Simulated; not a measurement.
# Cu6Se4, HSE06: a self-consistent calculation at fixed positions

Program: an electronic-structure code (development build), plane waves with its own PAW datasets. The cell is strained, with displaced atoms. It was generated, and needn't be a real material.

## Input

Lengths are in Å, energies in eV and positions fractional. Keys for the starting density, mixing and convergence are left out.

```yaml
crystal:
  lattice:
    - [6.428443, 0.068086, -0.006143]
    - [0.068086, 6.339609, 0.003777]
    - [-0.004104, 0.002523, 4.279669]
  atoms:
    - { symbol: Cu, position: [0.955058, 0.980655, 0.003534] }
    - { symbol: Cu, position: [0.504992, 0.456487, 0.967597] }
    - { symbol: Se, position: [0.301485, 0.19943, 0.250499] }
    - { symbol: Se, position: [0.187102, 0.730143, 0.713423] }
    - { symbol: Se, position: [0.744238, 0.774496, 0.24688] }
    - { symbol: Se, position: [0.779403, 0.275204, 0.73908] }
    - { symbol: Cu, position: [0.192446, 0.345453, 0.764196] }
    - { symbol: Cu, position: [0.377317, 0.849702, 0.289918] }
    - { symbol: Cu, position: [0.842283, 0.612821, 0.755442] }
    - { symbol: Cu, position: [0.659774, 0.165496, 0.243542] }
kpoints:
  mp_grid: { grid: [2, 2, 3], shift: [0, 0, 0] }
magnetization:
  spin_polarized: false
scf:
  occupations: { method: cold, width: 0.1221 }
hamiltonian:
  pseudopotentials: { kind: paw }
  xc: hse06
basis:
  ecutwfc: 420
```

## Result

The hybrid ran on the mesh above. Its free energy and density were then corrected to a 3×3×4 mesh, by adding the change that a PBE run showed between the two meshes.

- Free energy: -61627.8907 eV per cell, -6162.7891 eV per atom (its zero depends on the PAW datasets)
- Valence electrons: 178
- k-points at the start of the run: 8
- Spin: not polarised

Electrons near each atom are the smooth valence density's integral over a sphere (radii in Å: Cu 1.40, Se 1.40). The spheres may overlap, only waves up to 11 Å⁻¹ are summed, and the values aren't ionic charges.

| Atom | Electrons |
|---|---|
| Cu 1 | 18.82 |
| Cu 2 | 18.70 |
| Se 3 | 15.28 |
| Se 4 | 15.14 |
| Se 5 | 15.30 |
| Se 6 | 15.40 |
| Cu 7 | 18.64 |
| Cu 8 | 18.70 |
| Cu 9 | 18.97 |
| Cu 10 | 18.96 |

Long-wave Fourier components of the smooth valence density, as its integral over the cell times exp(-iG·r), in electrons:

| h k l | d, Å | Re | Im |
|---|---|---|---|
| 1 0 0 | 6.427 | -3.85 | 7.94 |
| 0 1 0 | 6.338 | -0.92 | -6.02 |
| 1 1 0 | 4.562 | 6.83 | 12.0 |
| 1 -1 0 | 4.466 | 8.52 | -11.5 |
| 0 0 1 | 4.280 | 27.6 | 3.06 |
| 1 0 -1 | 3.565 | -2.03 | -31.5 |
| 1 0 1 | 3.559 | 5.51 | 49.9 |
| 0 1 1 | 3.549 | 1.20 | -57.9 |
| 0 1 -1 | 3.545 | -4.92 | 41.3 |
| 2 0 0 | 3.214 | -34.5 | 14.4 |
| 0 2 0 | 3.169 | -29.1 | 9.22 |
| 1 1 -1 | 3.122 | 23.8 | 5.47 |
| 1 1 1 | 3.120 | 21.4 | 20.0 |
| 1 -1 -1 | 3.093 | 32.1 | -1.92 |

This state isn't known to be the ground state.
